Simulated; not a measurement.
# Li2Nb2Pb6, revPBE +U: a self-consistent calculation at fixed positions

Program: an electronic-structure code (development build), plane waves with its own PAW datasets. The cell is a known structure type with other elements put in, at an estimated volume. It was generated, and needn't be a real material.

## Input

Lengths are in Å, energies in eV and positions fractional. Keys for the starting density, mixing and convergence are left out.

```yaml
crystal:
  lattice:
    - [7.09015476, 0.0, 0.0]
    - [-3.54507688, 6.14025473, 0.0]
    - [0.0, -4.09349912, 6.21345727]
  atoms:
    - { symbol: Li, position: [0.2762, 0.5524, 0.8286] }
    - { symbol: Li, position: [0.7762, 0.5524, 0.3286] }
    - { symbol: Nb, position: [0.0093, 0.0186, 0.0279], spin: 1.0 }
    - { symbol: Nb, position: [0.5093, 0.0186, 0.5279], spin: -1.0 }
    - { symbol: Pb, position: [0.1402, 0.4963, 0.2499] }
    - { symbol: Pb, position: [0.7536, 0.8938, 0.2499] }
    - { symbol: Pb, position: [0.3561, 0.1097, 0.2499] }
    - { symbol: Pb, position: [0.2536, 0.1097, 0.7499] }
    - { symbol: Pb, position: [0.8561, 0.4963, 0.7499] }
    - { symbol: Pb, position: [0.6402, 0.8938, 0.7499] }
kpoints:
  mp_grid: { grid: [3, 4, 3], shift: [0.0, 0.0, 0.5] }
magnetization:
  spin_polarized: true
scf:
  occupations: { method: gaussian, width: 0.2079 }
  lower_state_search: "off"
hamiltonian:
  pseudopotentials: { kind: paw }
  xc: revpbe
  hubbard:
    projectors: all-electron-ortho-atomic
    sites: [{ species: Nb, l: d, u_eff: 2.71 }]
basis:
  ecutwfc: 420
```

## Result

- Free energy: -81016.1820 eV per cell, -8101.6182 eV per atom (its zero depends on the PAW datasets)
- Energy extrapolated to zero smearing: -81016.1282 eV per cell
- Valence electrons: 116
- k-points at the start of the run: 19
- Spin: collinear
- Total spin moment of the cell: about 1.9 μB

Electrons near each atom are the smooth valence density's integral over a sphere (radii in Å: Li 1.40, Nb 1.40, Pb 1.40). The spheres may overlap, only waves up to 11 Å⁻¹ are summed, and the values aren't ionic charges. The spin moments are the program's own, from other spheres that don't overlap.

| Atom | Electrons | Spin moment, μB |
|---|---|---|
| Li 1 | 2.49 | -0.04 |
| Li 2 | 2.50 | -0.04 |
| Nb 3 | 11.69 | 0.76 |
| Nb 4 | 11.69 | 0.75 |
| Pb 5 | 12.18 | -0.01 |
| Pb 6 | 12.18 | -0.01 |
| Pb 7 | 12.18 | -0.01 |
| Pb 8 | 12.18 | -0.01 |
| Pb 9 | 12.18 | -0.01 |
| Pb 10 | 12.18 | -0.01 |

Long-wave Fourier components of the smooth valence density, as its integral over the cell times exp(-iG·r), in electrons:

| h k l | d, Å | Re | Im |
|---|---|---|---|
| 0 1 0 | 5.128 | 28.3 | -1.80 |
| 1 0 -1 | 5.128 | 28.3 | 1.80 |
| 1 -1 1 | 5.128 | 28.3 | -1.80 |
| 1 -1 -1 | 3.712 | 9.37 | 7.12 |
| 0 1 -2 | 3.712 | 9.38 | 7.12 |
| 1 0 1 | 3.712 | 9.37 | -7.12 |
| 1 -2 1 | 3.545 | -3.51 | 0.00 |
| 1 1 -1 | 3.545 | -3.50 | 0.00 |
| 2 -1 0 | 3.545 | -3.51 | 0.00 |
| 0 0 2 | 3.107 | -35.3 | -1.84 |
| 1 -2 0 | 3.079 | 34.2 | 0.00 |
| 2 -1 -1 | 3.079 | -34.2 | 0.00 |
| 1 1 0 | 3.079 | -34.2 | 0.00 |
| 1 1 -2 | 3.079 | 34.2 | 0.00 |

This state isn't known to be the ground state.
